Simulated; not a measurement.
# Sr2NiBr, a composed functional: a self-consistent calculation at fixed positions

Program: an electronic-structure code (development build), plane waves with its own PAW datasets. The cell is a known structure type with other elements put in, at an estimated volume. It was generated, and needn't be a real material.

## Input

Lengths are in Å, energies in eV and positions fractional. Keys for the starting density, mixing and convergence are left out.

```yaml
crystal:
  lattice:
    - [3.946469, 0.0, 0.0]
    - [-1.973234, 3.417744, 0.0]
    - [0.0, -2.278493, 7.305373]
  atoms:
    - { symbol: Sr, position: [0.2277, 0.4554, 0.6831] }
    - { symbol: Sr, position: [0.7723, 0.5446, 0.3169] }
    - { symbol: Ni, position: [0.5, 0.0, 0.5], spin: 2.0 }
    - { symbol: Br, position: [0.0, 0.0, 0.0] }
kpoints:
  mp_grid: { grid: [3, 3, 2], shift: [0, 0, 0] }
magnetization:
  spin_polarized: true
scf:
  occupations: { method: fermi_dirac }
hamiltonian:
  pseudopotentials: { kind: paw }
  xc:
    exchange: pbe
    correlation: pbe
    exx: { coeff: 0.229, omega: 0.282 }
basis:
  ecutwfc: 420
```

## Result

The hybrid ran on the mesh above. Its free energy and density were then corrected to a 5×6×3 mesh, by adding the change that a PBE run showed between the two meshes.

- Free energy: -15717.4686 eV per cell, -3929.3671 eV per atom (its zero depends on the PAW datasets)
- Valence electrons: 45
- k-points at the start of the run: 8
- Spin: collinear
- Total spin moment of the cell: about -0.3 μB

Electrons near each atom are the smooth valence density's integral over a sphere (radii in Å: Sr 1.40, Ni 1.38, Br 1.40). The spheres may overlap, only waves up to 11 Å⁻¹ are summed, and the values aren't ionic charges. The spin moments are the program's own, from other spheres that don't overlap.

| Atom | Electrons | Spin moment, μB |
|---|---|---|
| Sr 1 | 8.27 | -0.03 |
| Sr 2 | 8.27 | -0.03 |
| Ni 3 | 17.89 | 0.01 |
| Br 4 | 6.17 | -0.01 |

Long-wave Fourier components of the smooth valence density, as its integral over the cell times exp(-iG·r), in electrons:

| h k l | d, Å | Re | Im |
|---|---|---|---|
| 0 0 1 | 7.305 | -18.1 | 0.00 |
| 0 0 2 | 3.653 | 11.3 | 0.00 |
| 1 0 0 | 3.377 | -9.54 | 0.00 |
| 0 1 -1 | 3.377 | -9.54 | 0.00 |
| 1 -1 0 | 3.377 | -9.54 | 0.00 |
| 1 -1 1 | 3.263 | 7.88 | 0.00 |
| 0 1 0 | 3.263 | 7.87 | 0.00 |
| 1 0 -1 | 3.263 | 7.87 | 0.00 |
| 0 1 -2 | 2.900 | 23.8 | 0.00 |
| 1 0 1 | 2.900 | 23.8 | 0.00 |
| 1 -1 -1 | 2.900 | 23.8 | 0.00 |
| 1 0 -2 | 2.695 | -5.53 | 0.00 |
| 1 -1 2 | 2.695 | -5.54 | 0.00 |
| 0 1 1 | 2.695 | -5.53 | 0.00 |

This state isn't known to be the ground state.
